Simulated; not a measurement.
# O3PdSr2, ωPBEh: a self-consistent calculation at fixed positions

Program: an electronic-structure code (development build), plane waves with its own PAW datasets. The cell is strained, with displaced atoms. It was generated, and needn't be a real material.

## Input

Lengths are in Å, energies in eV and positions fractional. Keys for the starting density, mixing and convergence are left out.

```yaml
crystal:
  lattice:
    - [-0.010629, 3.394081, 0.012123]
    - [3.873245, -0.011968, 0.018792]
    - [1.901018, 1.669052, -6.57927]
  atoms:
    - { symbol: O, position: [0.919391, 0.488814, 0.012933] }
    - { symbol: Pd, position: [0.033942, 0.05394, 0.959367], spin: 1.0 }
    - { symbol: O, position: [0.132833, 0.154723, 0.712276] }
    - { symbol: O, position: [0.813723, 0.80979, 0.353748] }
    - { symbol: Sr, position: [0.350271, 0.354298, 0.261189] }
    - { symbol: Sr, position: [0.667034, 0.60638, 0.71922] }
kpoints:
  mp_grid: { grid: [3, 3, 2], shift: [0, 0, 0] }
magnetization:
  spin_polarized: true
scf:
  occupations: { method: fermi_dirac, width: 0.0972 }
hamiltonian:
  pseudopotentials: { kind: paw }
  xc: wpbeh
basis:
  ecutwfc: 420
```

## Result

The hybrid ran on the mesh above. Its free energy and density were then corrected to a 6×5×3 mesh, by adding the change that a PBE run showed between the two meshes.

- Free energy: -15768.7908 eV per cell, -2628.1318 eV per atom (its zero depends on the PAW datasets)
- Valence electrons: 56
- k-points at the start of the run: 10
- Spin: collinear, with every site's spin moment under 0.01 μB

Electrons near each atom are the smooth valence density's integral over a sphere (radii in Å: O 0.95, Pd 1.40, Sr 1.40). The spheres may overlap, only waves up to 11 Å⁻¹ are summed, and the values aren't ionic charges.

| Atom | Electrons |
|---|---|
| O 1 | 5.85 |
| Pd 2 | 18.62 |
| O 3 | 6.01 |
| O 4 | 5.61 |
| Sr 5 | 8.19 |
| Sr 6 | 8.27 |

Long-wave Fourier components of the smooth valence density, as the integral over the cell of the density times exp(-iG·r), in electrons:

| h k l | d, Å | Re | Im |
|---|---|---|---|
| 0 0 1 | 6.594 | 14.3 | 4.39 |
| 0 1 0 | 3.726 | 4.12 | -5.18 |
| 0 1 1 | 3.707 | 7.28 | -3.06 |
| 0 0 2 | 3.297 | 0.00 | 6.60 |
| 1 0 0 | 3.292 | 15.6 | 0.99 |
| 1 0 1 | 3.281 | 13.8 | 2.13 |
| 0 1 -1 | 2.920 | 3.61 | -9.45 |
| 0 1 2 | 2.893 | 5.82 | 6.85 |
| 1 0 -1 | 2.696 | 12.3 | -6.31 |
| 1 0 2 | 2.678 | 11.8 | 6.90 |
| 1 -1 0 | 2.561 | 21.6 | -1.31 |
| 1 1 1 | 2.545 | 21.3 | -3.28 |
| 1 -1 1 | 2.388 | 1.82 | 2.67 |
| 1 -1 -1 | 2.386 | 1.23 | -3.35 |

This state isn't known to be the ground state.
